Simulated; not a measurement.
# AsTi, r2SCAN: a self-consistent calculation at fixed positions

Program: an electronic-structure code (development build), plane waves with its own PAW datasets. The cell is a known structure type with other elements put in, at an estimated volume. It was generated, and needn't be a real material.

## Input

Lengths are in Å, energies in eV and positions fractional. Keys for the starting density, mixing and convergence are left out.

```yaml
crystal:
  lattice:
    - [3.343683, 0.0, 0.0]
    - [0.0, 3.343683, 0.0]
    - [0.0, 0.0, 3.343683]
  atoms:
    - { symbol: As, position: [0.0, 0.0, 0.0] }
    - { symbol: Ti, position: [0.5, 0.5, 0.5] }
kpoints:
  mp_grid: { grid: [5, 5, 5], shift: [0.0, 0.0, 0.0] }
magnetization:
  spin_polarized: false
scf:
  occupations: { method: fermi_dirac }
  lower_state_search: "off"
hamiltonian:
  pseudopotentials: { kind: paw }
  xc: r2scan
basis:
  ecutwfc: 500
```

## Result

- Free energy: -7369.9679 eV per cell, -3684.9839 eV per atom (its zero depends on the PAW datasets)
- Energy extrapolated to zero smearing: -7369.9235 eV per cell
- Valence electrons: 27
- k-points at the start of the run: 10
- Spin: not polarised

Electrons near each atom are the smooth valence density's integral over a sphere (radii in Å: As 1.40, Ti 1.40). The spheres may overlap, only waves up to 11 Å⁻¹ are summed, and the values aren't ionic charges.

| Atom | Electrons |
|---|---|
| As 1 | 14.12 |
| Ti 2 | 10.61 |

Long-wave Fourier components of the smooth valence density, as its integral over the cell times exp(-iG·r), in electrons:

| h k l | d, Å | Re | Im |
|---|---|---|---|
| 0 0 1 | 3.344 | 2.95 | 0.00 |
| 0 1 0 | 3.344 | 2.95 | 0.00 |
| 1 0 0 | 3.344 | 2.95 | 0.00 |
| 0 1 1 | 2.364 | 14.2 | 0.00 |
| 0 1 -1 | 2.364 | 14.2 | 0.00 |
| 1 0 1 | 2.364 | 14.2 | 0.00 |
| 1 0 -1 | 2.364 | 14.2 | 0.00 |
| 1 1 0 | 2.364 | 14.2 | 0.00 |
| 1 -1 0 | 2.364 | 14.2 | 0.00 |
| 1 1 1 | 1.931 | 2.24 | 0.00 |
| 1 1 -1 | 1.931 | 2.24 | 0.00 |
| 1 -1 1 | 1.931 | 2.24 | 0.00 |
| 1 -1 -1 | 1.931 | 2.24 | 0.00 |
| 0 0 2 | 1.672 | 9.57 | 0.00 |

This state isn't known to be the ground state.
